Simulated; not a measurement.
# Eu2As2Mn2F2, PBE: a self-consistent calculation at fixed positions

Program: an electronic-structure code (development build), plane waves with its own PAW datasets. The cell is strained, with displaced atoms. It was generated, and needn't be a real material.

## Input

Lengths are in Å, energies in eV and positions fractional. Keys for the starting density, mixing and convergence are left out.

```yaml
crystal:
  lattice:
    - [4.101582, 0.000297, -0.000378]
    - [0.000297, 4.09942, -0.000716]
    - [-0.000832, -0.001577, 9.037826]
  atoms:
    - { symbol: Eu, position: [0.480473, 0.036903, 0.323712] }
    - { symbol: Eu, position: [0.979897, 0.506826, 0.652749] }
    - { symbol: As, position: [0.987331, 0.492102, 0.179583] }
    - { symbol: As, position: [0.498402, 0.973569, 0.85583] }
    - { symbol: Mn, position: [0.986258, 0.994858, 0.997304] }
    - { symbol: Mn, position: [0.517167, 0.540835, 0.003776] }
    - { symbol: F, position: [0.520109, 0.497746, 0.502205] }
    - { symbol: F, position: [0.941753, 0.047996, 0.501155] }
kpoints:
  mp_grid: { grid: [5, 5, 2], shift: [0.0, 0.0, 0.0] }
magnetization:
  spin_polarized: true
scf:
  occupations: { method: fermi_dirac }
hamiltonian:
  pseudopotentials: { kind: paw }
  xc: pbe
basis:
  ecutwfc: 420
```

## Result

- Free energy: -36668.2479 eV per cell, -4583.5310 eV per atom (its zero depends on the PAW datasets)
- Energy extrapolated to zero smearing: -36668.1574 eV per cell
- Valence electrons: 108
- k-points at the start of the run: 26
- Spin: collinear
- Total spin moment of the cell: about 0.1 μB

Electrons near each atom are the smooth valence density's integral over a sphere (radii in Å: Eu 1.40, As 1.40, Mn 1.40, F 0.96). The spheres may overlap, only waves up to 11 Å⁻¹ are summed, and the values aren't ionic charges. The spin moments are the program's own, from other spheres that don't overlap.

| Atom | Electrons | Spin moment, μB |
|---|---|---|
| Eu 1 | 14.76 | 6.57 |
| Eu 2 | 14.77 | -6.51 |
| As 3 | 14.23 | -0.02 |
| As 4 | 14.44 | 0.01 |
| Mn 5 | 14.41 | 3.23 |
| Mn 6 | 14.50 | -3.03 |
| F 7 | 6.72 | 0.01 |
| F 8 | 6.72 | 0.00 |

Long-wave Fourier components of the smooth valence density, as its integral over the cell times exp(-iG·r), in electrons:

| h k l | d, Å | Re | Im |
|---|---|---|---|
| 0 0 1 | 9.038 | 13.9 | -2.82 |
| 0 0 2 | 4.519 | 14.7 | 0.23 |
| 1 0 0 | 4.102 | -0.39 | 6.26 |
| 0 1 0 | 4.099 | -0.36 | 0.67 |
| 1 0 -1 | 3.735 | -1.72 | -1.11 |
| 1 0 1 | 3.735 | -4.81 | 0.01 |
| 0 1 -1 | 3.734 | 9.04 | 6.76 |
| 0 1 1 | 3.733 | -0.40 | 7.40 |
| 1 0 -2 | 3.037 | -4.69 | 38.3 |
| 1 0 2 | 3.037 | 1.15 | -29.2 |
| 0 1 -2 | 3.037 | 1.49 | -33.0 |
| 0 1 2 | 3.036 | 2.00 | 37.8 |
| 0 0 3 | 3.013 | 9.76 | 11.1 |
| 1 1 0 | 2.900 | -8.04 | -5.46 |

This state isn't known to be the ground state.
